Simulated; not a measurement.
# Dy6H12, PBE +U: a self-consistent calculation at fixed positions

Program: an electronic-structure code (development build), plane waves with its own PAW datasets. The cell is a slab in vacuum. It was generated, and needn't be a real material.

## Input

Lengths are in Å, energies in eV and positions fractional. Keys for the starting density, mixing and convergence are left out.

```yaml
crystal:
  lattice:
    - [3.678483, 0.0, 0.0]
    - [-1.553548, -6.281703, 0.0]
    - [0.0, 0.0, 25.49471719]
  atoms:
    - { symbol: Dy, position: [0.158987, 0.817065, 0.33695602], spin: 5.0 }
    - { symbol: Dy, position: [0.497052, 0.322181, 0.40887421], spin: 5.0 }
    - { symbol: Dy, position: [0.611525, 0.814975, 0.46117394], spin: -5.0 }
    - { symbol: Dy, position: [0.96361, 0.374611, 0.53964346], spin: 5.0 }
    - { symbol: Dy, position: [0.189943, 0.944989, 0.58488013], spin: -5.0 }
    - { symbol: Dy, position: [0.389568, 0.456617, 0.65460156], spin: -5.0 }
    - { symbol: H, position: [0.337699, 0.125145, 0.3334024] }
    - { symbol: H, position: [0.587443, 0.685375, 0.38890333] }
    - { symbol: H, position: [0.776921, 0.232301, 0.4561007] }
    - { symbol: H, position: [0.068852, 0.757502, 0.51229953] }
    - { symbol: H, position: [0.379071, 0.314552, 0.58013938] }
    - { symbol: H, position: [0.601239, 0.827727, 0.64667867] }
    - { symbol: H, position: [0.922661, 0.442932, 0.35706803] }
    - { symbol: H, position: [0.202604, 0.942919, 0.42456326] }
    - { symbol: H, position: [0.480525, 0.481092, 0.48386718] }
    - { symbol: H, position: [0.706309, 0.039942, 0.54189997] }
    - { symbol: H, position: [0.011479, 0.56254, 0.60815005] }
    - { symbol: H, position: [0.260622, 0.068621, 0.6665976] }
kpoints:
  mp_grid: { grid: [5, 3, 1], shift: [0.5, 0.5, 0.0] }
magnetization:
  spin_polarized: true
scf:
  occupations: { method: fermi_dirac }
hamiltonian:
  pseudopotentials: { kind: paw }
  xc: pbe
  hubbard:
    sites: [{ species: Dy, l: f, u_eff: 7.24 }]
    projectors: all-electron-ortho-atomic
efield:
  axis: 3
  dipole_correction: true
  amplitude: 0.229
basis:
  ecutwfc: 420
```

## Result

- Free energy: -63823.2436 eV per cell, -3545.7358 eV per atom (its zero depends on the PAW datasets)
- Energy extrapolated to zero smearing: -63823.1475 eV per cell
- Valence electrons: 132
- k-points at the start of the run: 8
- Spin: collinear
- Total spin moment of the cell: about 0.1 μB

Electrons near each atom are the smooth valence density's integral over a sphere (radii in Å: Dy 1.40, H 0.66). The spheres may overlap, only waves up to 11 Å⁻¹ are summed, and the values aren't ionic charges. The spin moments are the program's own, from other spheres that don't overlap.

| Atom | Electrons | Spin moment, μB |
|---|---|---|
| Dy 1 | 17.65 | 4.88 |
| Dy 2 | 17.81 | 4.69 |
| Dy 3 | 17.77 | -4.88 |
| Dy 4 | 17.81 | 4.84 |
| Dy 5 | 17.68 | -4.92 |
| Dy 6 | 17.67 | -4.95 |
| H 7 | 0.69 | 0.00 |
| H 8 | 0.69 | 0.00 |
| H 9 | 0.74 | 0.00 |
| H 10 | 0.68 | 0.00 |
| H 11 | 0.73 | 0.00 |
| H 12 | 0.61 | 0.01 |
| H 13 | 0.66 | -0.01 |
| H 14 | 0.68 | 0.00 |
| H 15 | 0.68 | 0.00 |
| H 16 | 0.69 | 0.00 |
| H 17 | 0.69 | -0.01 |
| H 18 | 0.61 | 0.01 |

Long-wave Fourier components of the smooth valence density, as the integral over the cell of the density times exp(-iG·r), in electrons:

| h k l | d, Å | Re | Im |
|---|---|---|---|
| 0 0 1 | 25.495 | -103 | -1.20 |
| 0 0 2 | 12.747 | 39.1 | -0.28 |
| 0 0 3 | 8.498 | 13.7 | 3.24 |
| 0 0 4 | 6.374 | -27.2 | -4.13 |
| 0 1 0 | 6.282 | -5.59 | 4.74 |
| 0 1 1 | 6.099 | 15.2 | -12.1 |
| 0 1 -1 | 6.099 | -8.93 | 10.2 |
| 0 1 2 | 5.635 | -9.67 | 3.32 |
| 0 1 -2 | 5.635 | 13.6 | -14.3 |
| 0 0 5 | 5.099 | 11.2 | 1.71 |
| 0 1 3 | 5.051 | -4.41 | 11.6 |
| 0 1 -3 | 5.051 | -5.26 | 0.03 |
| 0 1 4 | 4.474 | 9.04 | -14.5 |
| 0 1 -4 | 4.474 | -5.16 | 20.1 |

This state isn't known to be the ground state. An open f shell has many self-consistent states, and a run often ends in a higher one.
